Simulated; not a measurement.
# C4I4, PBE: a self-consistent calculation at fixed positions

Program: an electronic-structure code (development build), plane waves with its own PAW datasets. The cell is a known structure type with other elements put in, then strained and with its atoms displaced. It was generated, and needn't be a real material.

## Input

Lengths are in Å, energies in eV and positions fractional. Keys for the starting density, mixing and convergence are left out.

```yaml
crystal:
  lattice:
    - [-9.595516, 0.257991, 0.285319]
    - [-0.003035, -4.70365, 4.40025]
    - [-0.253742, 4.597878, 4.28604]
  atoms:
    - { symbol: C, position: [0.957927, 0.924012, 0.064604] }
    - { symbol: C, position: [0.053642, 0.067127, 0.941578] }
    - { symbol: C, position: [0.441597, 0.538581, 0.442597] }
    - { symbol: C, position: [0.548483, 0.45015, 0.557551] }
    - { symbol: I, position: [0.830918, 0.761321, 0.209781] }
    - { symbol: I, position: [0.172208, 0.20934, 0.796052] }
    - { symbol: I, position: [0.338374, 0.733912, 0.277955] }
    - { symbol: I, position: [0.681592, 0.31061, 0.680903] }
kpoints:
  mp_grid: { grid: [2, 3, 3], shift: [0.5, 0.0, 0.5] }
magnetization:
  spin_polarized: false
scf:
  occupations: { method: fermi_dirac }
  lower_state_search: "off"
hamiltonian:
  pseudopotentials: { kind: paw }
  xc: pbe
basis:
  ecutwfc: 420
```

## Result

- Free energy: -31042.2764 eV per cell, -3880.2846 eV per atom (its zero depends on the PAW datasets)
- Energy extrapolated to zero smearing: -31042.2764 eV per cell
- Valence electrons: 84
- k-points at the start of the run: 9
- Spin: not polarised

Electrons near each atom are the smooth valence density's integral over a sphere (radii in Å: C 1.06, I 1.40). The spheres may overlap, only waves up to 11 Å⁻¹ are summed, and the values aren't ionic charges.

| Atom | Electrons |
|---|---|
| C 1 | 3.95 |
| C 2 | 4.17 |
| C 3 | 3.86 |
| C 4 | 4.08 |
| I 5 | 15.34 |
| I 6 | 15.57 |
| I 7 | 15.14 |
| I 8 | 15.38 |

Long-wave Fourier components of the smooth valence density, as the integral over the cell of the density times exp(-iG·r), in electrons:

| h k l | d, Å | Re | Im |
|---|---|---|---|
| 1 0 0 | 9.572 | 0.30 | 0.29 |
| 0 1 0 | 6.426 | -2.62 | 1.43 |
| 0 0 1 | 6.256 | -0.92 | -1.45 |
| 1 0 1 | 5.441 | 19.8 | -2.27 |
| 1 1 0 | 5.352 | 16.2 | -6.81 |
| 1 -1 0 | 5.319 | 17.7 | -4.70 |
| 1 0 -1 | 5.054 | 18.4 | -5.14 |
| 2 0 0 | 4.786 | -18.8 | 2.04 |
| 0 1 -1 | 4.644 | -36.3 | 3.75 |
| 0 1 1 | 4.336 | 63.0 | 1.86 |
| 1 -1 1 | 4.272 | 21.8 | 4.37 |
| 1 1 -1 | 4.091 | -24.3 | -1.90 |
| 1 1 1 | 4.043 | -3.40 | 1.06 |
| 2 0 1 | 3.958 | 42.4 | -1.29 |

This state isn't known to be the ground state.
